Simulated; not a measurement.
# Fe2Se8Lu4, a composed functional +U: a self-consistent calculation at fixed positions

Program: an electronic-structure code (development build), plane waves with its own PAW datasets. The cell is a slab in vacuum. It was generated, and needn't be a real material.

## Input

Lengths are in Å, energies in eV and positions fractional. Keys for the starting density, mixing and convergence are left out.

```yaml
crystal:
  lattice:
    - [8.100393, 0.0, 0.0]
    - [-4.03682, -7.032554, 0.0]
    - [0.0, 0.0, 19.132054]
  atoms:
    - { symbol: Fe, position: [0.865066, 0.20216, 0.17937] }
    - { symbol: Fe, position: [0.528912, 0.50485, 0.274182] }
    - { symbol: Se, position: [0.851185, 0.670378, 0.300257] }
    - { symbol: Se, position: [0.020887, 0.516079, 0.137066] }
    - { symbol: Se, position: [0.499099, 0.500841, 0.12417] }
    - { symbol: Se, position: [0.985345, 0.002817, 0.121676] }
    - { symbol: Se, position: [0.323893, 0.14883, 0.315182] }
    - { symbol: Se, position: [0.50812, 0.0079, 0.141393] }
    - { symbol: Se, position: [0.308019, 0.633582, 0.296392] }
    - { symbol: Se, position: [0.850231, 0.175469, 0.310643] }
    - { symbol: Lu, position: [0.817305, 0.654374, 0.02691] }
    - { symbol: Lu, position: [0.316656, 0.134964, 0.041735] }
    - { symbol: Lu, position: [0.148483, 0.814843, 0.219111] }
    - { symbol: Lu, position: [0.334158, 0.687302, 0.04794] }
kpoints:
  mp_grid: { grid: [3, 3, 1], shift: [0.0, 0.0, 0.0] }
magnetization:
  spin_polarized: false
scf:
  occupations: { method: cold, width: 0.0105 }
  lower_state_search: "off"
hamiltonian:
  pseudopotentials: { kind: paw }
  xc: { exchange: b88, correlation: pbe }
  hubbard:
    projectors: all-electron-ortho-atomic
    sites: [{ species: Fe, l: d, u_eff: 1.43 }]
basis:
  ecutwfc: 420
```

## Result

- Free energy: -111883.7726 eV per cell, -7991.6980 eV per atom (its zero depends on the PAW datasets)
- Energy extrapolated to zero smearing: -111883.7727 eV per cell
- Valence electrons: 260
- k-points at the start of the run: 5
- Spin: not polarised

Electrons near each atom are the smooth valence density's integral over a sphere (radii in Å: Fe 1.40, Se 1.40, Lu 1.40). The spheres may overlap, only waves up to 11 Å⁻¹ are summed, and the values aren't ionic charges.

| Atom | Electrons |
|---|---|
| Fe 1 | 15.34 |
| Fe 2 | 15.20 |
| Se 3 | 15.01 |
| Se 4 | 15.15 |
| Se 5 | 14.94 |
| Se 6 | 15.00 |
| Se 7 | 14.73 |
| Se 8 | 14.97 |
| Se 9 | 14.81 |
| Se 10 | 14.62 |
| Lu 11 | 22.57 |
| Lu 12 | 22.64 |
| Lu 13 | 22.87 |
| Lu 14 | 22.68 |

Eigenvalues of the Hubbard occupation matrices (for one spin):

- Fe 1 3d: 0.40 0.46 0.63 0.95 0.96
- Fe 2 3d: 0.32 0.51 0.59 0.96 0.98

Long-wave Fourier components of the smooth valence density, as its integral over the cell times exp(-iG·r), in electrons:

| h k l | d, Å | Re | Im |
|---|---|---|---|
| 0 0 1 | 19.132 | 102 | -178 |
| 0 0 2 | 9.566 | -35.4 | -71.1 |
| 0 1 0 | 7.033 | -9.38 | 29.5 |
| 1 0 0 | 7.025 | 2.76 | -27.4 |
| 1 -1 0 | 7.014 | 2.44 | -29.4 |
| 0 1 1 | 6.601 | 11.6 | 27.1 |
| 0 1 -1 | 6.601 | -14.8 | 18.2 |
| 1 0 1 | 6.595 | -18.9 | -24.4 |
| 1 0 -1 | 6.595 | 12.7 | -7.98 |
| 1 -1 1 | 6.585 | -9.77 | -11.3 |
| 1 -1 -1 | 6.585 | 13.6 | -23.4 |
| 0 0 3 | 6.377 | 33.7 | -16.3 |
| 0 1 2 | 5.666 | 10.2 | -0.69 |
| 0 1 -2 | 5.666 | -10.9 | 14.9 |

This state isn't known to be the ground state.
